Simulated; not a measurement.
# Ag4Na4O4, r2SCAN: a self-consistent calculation at fixed positions

Program: an electronic-structure code (development build), plane waves with its own PAW datasets. The cell is a known structure type with other elements put in, at an estimated volume, with no exact symmetry. It was generated, and needn't be a real material. It carries a charge of -2 e.

## Input

Lengths are in Å, energies in eV and positions fractional. Keys for the starting density, mixing and convergence are left out.

```yaml
crystal:
  lattice:
    - [0.08791573, 0.03505114, 4.60356601]
    - [4.8490103, -4.8552575, 2.35628404]
    - [4.71633346, 4.81049639, -2.17500658]
  atoms:
    - { symbol: Ag, position: [0.167295, 0.002247, 0.316424] }
    - { symbol: Ag, position: [0.150102, 0.688387, 0.009943] }
    - { symbol: Ag, position: [0.851575, 0.012927, 0.693641] }
    - { symbol: Ag, position: [0.846957, 0.31318, 0.00768] }
    - { symbol: Na, position: [0.499217, 0.660799, 0.660113] }
    - { symbol: Na, position: [0.159345, 0.339362, 0.656332] }
    - { symbol: Na, position: [0.498953, 0.348665, 0.334053] }
    - { symbol: Na, position: [0.82942, 0.656804, 0.338122] }
    - { symbol: O, position: [0.99983, 0.30693, 0.307299] }
    - { symbol: O, position: [0.292173, 0.697574, 0.306064] }
    - { symbol: O, position: [0.001314, 0.697063, 0.690615] }
    - { symbol: O, position: [0.698199, 0.303972, 0.69775] }
kpoints:
  mp_grid: { grid: [4, 3, 3], shift: [0.5, 0.0, 0.5] }
magnetization:
  spin_polarized: false
scf:
  occupations: { method: cold, width: 0.2434 }
  lower_state_search: "off"
hamiltonian:
  pseudopotentials: { kind: paw }
  xc: r2scan
total_charge: -2
basis:
  ecutwfc: 500
```

## Result

- Free energy: -38628.1452 eV per cell, -3219.0121 eV per atom (its zero depends on the PAW datasets)
- Energy extrapolated to zero smearing: -38628.1484 eV per cell
- Valence electrons: 138
- k-points at the start of the run: 18
- Spin: not polarised

Electrons near each atom are the smooth valence density's integral over a sphere (radii in Å: Ag 1.40, Na 1.40, O 0.95). The spheres may overlap, only waves up to 11 Å⁻¹ are summed, and the values aren't ionic charges.

| Atom | Electrons |
|---|---|
| Ag 1 | 18.23 |
| Ag 2 | 18.25 |
| Ag 3 | 18.27 |
| Ag 4 | 18.27 |
| Na 5 | 8.45 |
| Na 6 | 8.46 |
| Na 7 | 8.46 |
| Na 8 | 8.47 |
| O 9 | 5.71 |
| O 10 | 5.71 |
| O 11 | 5.65 |
| O 12 | 5.71 |

Long-wave Fourier components of the smooth valence density, as the integral over the cell of the density times exp(-iG·r), in electrons:

| h k l | d, Å | Re | Im |
|---|---|---|---|
| 0 1 0 | 6.842 | -4.44 | -1.33 |
| 0 0 1 | 6.776 | -3.89 | -1.78 |
| 0 1 -1 | 4.850 | -14.0 | -1.40 |
| 0 1 1 | 4.780 | -11.3 | 1.96 |
| 1 1 0 | 4.209 | 33.9 | -2.36 |
| 1 0 0 | 4.182 | 34.3 | -0.79 |
| 1 1 -1 | 4.132 | 32.4 | 0.21 |
| 1 0 -1 | 4.085 | 34.2 | 0.77 |
| 0 2 0 | 3.421 | -18.2 | -2.01 |
| 0 0 2 | 3.388 | -19.1 | -2.15 |
| 1 1 1 | 3.196 | -8.66 | 3.28 |
| 1 0 1 | 3.194 | -8.44 | 2.01 |
| 1 2 0 | 3.187 | -8.06 | -2.12 |
| 1 2 -1 | 3.163 | -9.37 | -3.55 |

This state isn't known to be the ground state.
